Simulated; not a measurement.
# Sr2TiO4, PBE: a self-consistent calculation at fixed positions

Program: an electronic-structure code (development build), plane waves with its own PAW datasets. The cell is a slab in vacuum. It was generated, and needn't be a real material.

## Input

Lengths are in Å, energies in eV and positions fractional. Keys for the starting density, mixing and convergence are left out.

```yaml
crystal:
  lattice:
    - [5.568191, 0.0, 0.0]
    - [2.781459, 6.340525, 0.0]
    - [0.0, 0.0, 10.842774]
  atoms:
    - { symbol: Sr, position: [0.976077, 0.303576, 0.196293] }
    - { symbol: Sr, position: [0.257593, 0.701435, 0.184672] }
    - { symbol: Ti, position: [0.611966, 0.991938, 0.185112] }
    - { symbol: O, position: [0.33698, 0.96599, 0.055868] }
    - { symbol: O, position: [0.895592, 0.01397, 0.072962] }
    - { symbol: O, position: [0.754841, 0.712257, 0.183238] }
    - { symbol: O, position: [0.463949, 0.311117, 0.187722] }
kpoints:
  mp_grid: { grid: [4, 3, 1], shift: [0.5, 0.5, 0.0] }
magnetization:
  spin_polarized: false
scf:
  occupations: { method: fermi_dirac }
  lower_state_search: "off"
hamiltonian:
  pseudopotentials: { kind: paw }
  xc: pbe
basis:
  ecutwfc: 420
```

## Result

- Free energy: -11861.5570 eV per cell, -1694.5081 eV per atom (its zero depends on the PAW datasets)
- Energy extrapolated to zero smearing: -11861.5495 eV per cell
- Valence electrons: 56
- k-points at the start of the run: 6
- Spin: not polarised

Electrons near each atom are the smooth valence density's integral over a sphere (radii in Å: Sr 1.40, Ti 1.40, O 0.95). The spheres may overlap, only waves up to 11 Å⁻¹ are summed, and the values aren't ionic charges.

| Atom | Electrons |
|---|---|
| Sr 1 | 7.99 |
| Sr 2 | 8.07 |
| Ti 3 | 11.55 |
| O 4 | 5.44 |
| O 5 | 5.47 |
| O 6 | 5.67 |
| O 7 | 5.57 |

Long-wave Fourier components of the smooth valence density, as its integral over the cell times exp(-iG·r), in electrons:

| h k l | d, Å | Re | Im |
|---|---|---|---|
| 0 0 1 | 10.843 | 27.2 | -42.9 |
| 0 1 0 | 6.340 | 13.4 | 1.55 |
| 0 1 1 | 5.473 | 12.1 | -4.17 |
| 0 1 -1 | 5.473 | 10.7 | 7.41 |
| 0 0 2 | 5.421 | -17.7 | -33.8 |
| 1 0 0 | 5.099 | -4.59 | 3.17 |
| 1 1 0 | 5.098 | -3.81 | 2.92 |
| 1 0 1 | 4.614 | 2.53 | 4.79 |
| 1 0 -1 | 4.614 | -5.47 | -4.07 |
| 1 1 1 | 4.613 | 4.03 | 4.70 |
| 1 1 -1 | 4.613 | -4.19 | -4.55 |
| 0 1 2 | 4.120 | 8.24 | -8.14 |
| 0 1 -2 | 4.120 | 4.77 | 9.85 |
| 1 0 2 | 3.714 | 6.69 | -1.31 |

This state isn't known to be the ground state.
